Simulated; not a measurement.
# Cs2YCl6Na, PBE: a self-consistent calculation at fixed positions

Program: an electronic-structure code (development build), plane waves with its own PAW datasets. The cell matches entry 4344487 of the Crystallography Open Database, at 1.012 times its volume per atom.

## Input

Lengths are in Å, energies in eV and positions fractional. Keys for the starting density, mixing and convergence are left out.

```yaml
crystal:
  lattice:
    - [0.0, 5.392084, 5.392084]
    - [5.392084, 0.0, 5.392084]
    - [5.392084, 5.392084, 0.0]
  atoms:
    - { symbol: Cs, position: [0.25, 0.25, 0.25] }
    - { symbol: Cs, position: [0.75, 0.75, 0.75] }
    - { symbol: "Y", position: [0.0, 0.0, 0.0] }
    - { symbol: Cl, position: [0.7561, 0.2439, 0.2439] }
    - { symbol: Cl, position: [0.2439, 0.7561, 0.2439] }
    - { symbol: Cl, position: [0.2439, 0.7561, 0.7561] }
    - { symbol: Cl, position: [0.7561, 0.2439, 0.7561] }
    - { symbol: Cl, position: [0.2439, 0.2439, 0.7561] }
    - { symbol: Cl, position: [0.7561, 0.7561, 0.2439] }
    - { symbol: Na, position: [0.5, 0.5, 0.5] }
kpoints:
  mp_grid: { grid: [3, 3, 3], shift: [0.0, 0.0, 0.0] }
magnetization:
  spin_polarized: false
scf:
  occupations: { method: gaussian, width: 0.0987 }
  lower_state_search: "off"
hamiltonian:
  pseudopotentials: { kind: paw }
  xc: pbe
basis:
  ecutwfc: 420
```

## Result

- Free energy: -23175.2134 eV per cell, -2317.5213 eV per atom (its zero depends on the PAW datasets)
- Energy extrapolated to zero smearing: -23175.2134 eV per cell
- Valence electrons: 80
- k-points at the start of the run: 4
- Spin: not polarised

Electrons near each atom are the smooth valence density's integral over a sphere (radii in Å: Cs 1.40, Y 1.40, Cl 1.28, Na 1.40). The spheres may overlap, only waves up to 11 Å⁻¹ are summed, and the values aren't ionic charges.

| Atom | Electrons |
|---|---|
| Cs 1 | 6.68 |
| Cs 2 | 6.68 |
| Y 3 | 8.83 |
| Cl 4 | 6.25 |
| Cl 5 | 6.25 |
| Cl 6 | 6.25 |
| Cl 7 | 6.25 |
| Cl 8 | 6.25 |
| Cl 9 | 6.25 |
| Na 10 | 8.27 |

Long-wave Fourier components of the smooth valence density, as its integral over the cell times exp(-iG·r), in electrons:

| h k l | d, Å | Re | Im |
|---|---|---|---|
| 0 0 1 | 6.226 | 2.04 | 0.00 |
| 0 1 0 | 6.226 | 2.04 | 0.00 |
| 1 0 0 | 6.226 | 2.04 | 0.00 |
| 1 1 1 | 6.226 | 2.04 | 0.00 |
| 0 1 1 | 5.392 | 15.4 | 0.00 |
| 1 0 1 | 5.392 | 15.4 | 0.00 |
| 1 1 0 | 5.392 | 15.4 | 0.00 |
| 1 2 1 | 3.813 | 13.2 | 0.00 |
| 2 1 1 | 3.813 | 13.2 | 0.00 |
| 0 1 -1 | 3.813 | 13.2 | 0.00 |
| 1 0 -1 | 3.813 | 13.2 | 0.00 |
| 1 1 2 | 3.813 | 13.2 | 0.00 |
| 1 -1 0 | 3.813 | 13.2 | 0.00 |
| 0 1 2 | 3.252 | -1.49 | 0.00 |

This state isn't known to be the ground state.
